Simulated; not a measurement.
# RuHf, LDA with spin-orbit coupling: a self-consistent calculation at fixed positions

Program: an electronic-structure code (development build), plane waves with its own PAW datasets. The cell matches entry 1538250 of the Crystallography Open Database, at 1.047 times its volume per atom.

## Input

Lengths are in Å, energies in eV and positions fractional. Keys for the starting density, mixing and convergence are left out.

```yaml
crystal:
  lattice:
    - [3.28306518, 0.0, 0.0]
    - [0.0, 3.28306518, 0.0]
    - [0.0, 0.0, 3.28306518]
  atoms:
    - { symbol: Ru, position: [0.5, 0.5, 0.5], spin: 2, spin_axis: [0.53411, 0.81333, 0.23069] }
    - { symbol: Hf, position: [0.0, 0.0, 0.0] }
kpoints:
  mp_grid: { grid: [6, 6, 6], shift: [0.0, 0.0, 0.0] }
magnetization:
  noncollinear: true
  spin_orbit: true
scf:
  occupations: { method: fermi_dirac, width: 0.0294 }
hamiltonian:
  pseudopotentials: { kind: paw_fr }
  xc: lda
basis:
  ecutwfc: 420
```

## Result

- Free energy: -21255.7976 eV per cell, -10627.8988 eV per atom (its zero depends on the PAW datasets)
- Energy extrapolated to zero smearing: -21255.7955 eV per cell
- Valence electrons: 42
- k-points at the start of the run: 112
- Spin: spinor wavefunctions, with every site's spin moment under 0.01 μB

Electrons near each atom are the smooth valence density's integral over a sphere (radii in Å: Ru 1.40, Hf 1.40). The spheres may overlap, only waves up to 11 Å⁻¹ are summed, and the values aren't ionic charges.

| Atom | Electrons |
|---|---|
| Ru 1 | 15.18 |
| Hf 2 | 24.09 |

Long-wave Fourier components of the smooth valence density, as its integral over the cell times exp(-iG·r), in electrons:

| h k l | d, Å | Re | Im |
|---|---|---|---|
| 0 0 1 | 3.283 | 7.94 | 0.00 |
| 0 1 0 | 3.283 | 7.94 | 0.00 |
| 1 0 0 | 3.283 | 7.94 | 0.00 |
| 0 1 1 | 2.321 | 21.4 | 0.00 |
| 0 1 -1 | 2.321 | 21.4 | 0.00 |
| 1 0 1 | 2.321 | 21.4 | 0.00 |
| 1 0 -1 | 2.321 | 21.4 | 0.00 |
| 1 1 0 | 2.321 | 21.4 | 0.00 |
| 1 -1 0 | 2.321 | 21.4 | 0.00 |
| 1 1 1 | 1.895 | 6.19 | 0.00 |
| 1 1 -1 | 1.895 | 6.19 | 0.00 |
| 1 -1 1 | 1.895 | 6.19 | 0.00 |
| 1 -1 -1 | 1.895 | 6.19 | 0.00 |
| 0 0 2 | 1.641 | 13.0 | 0.00 |

This state isn't known to be the ground state.
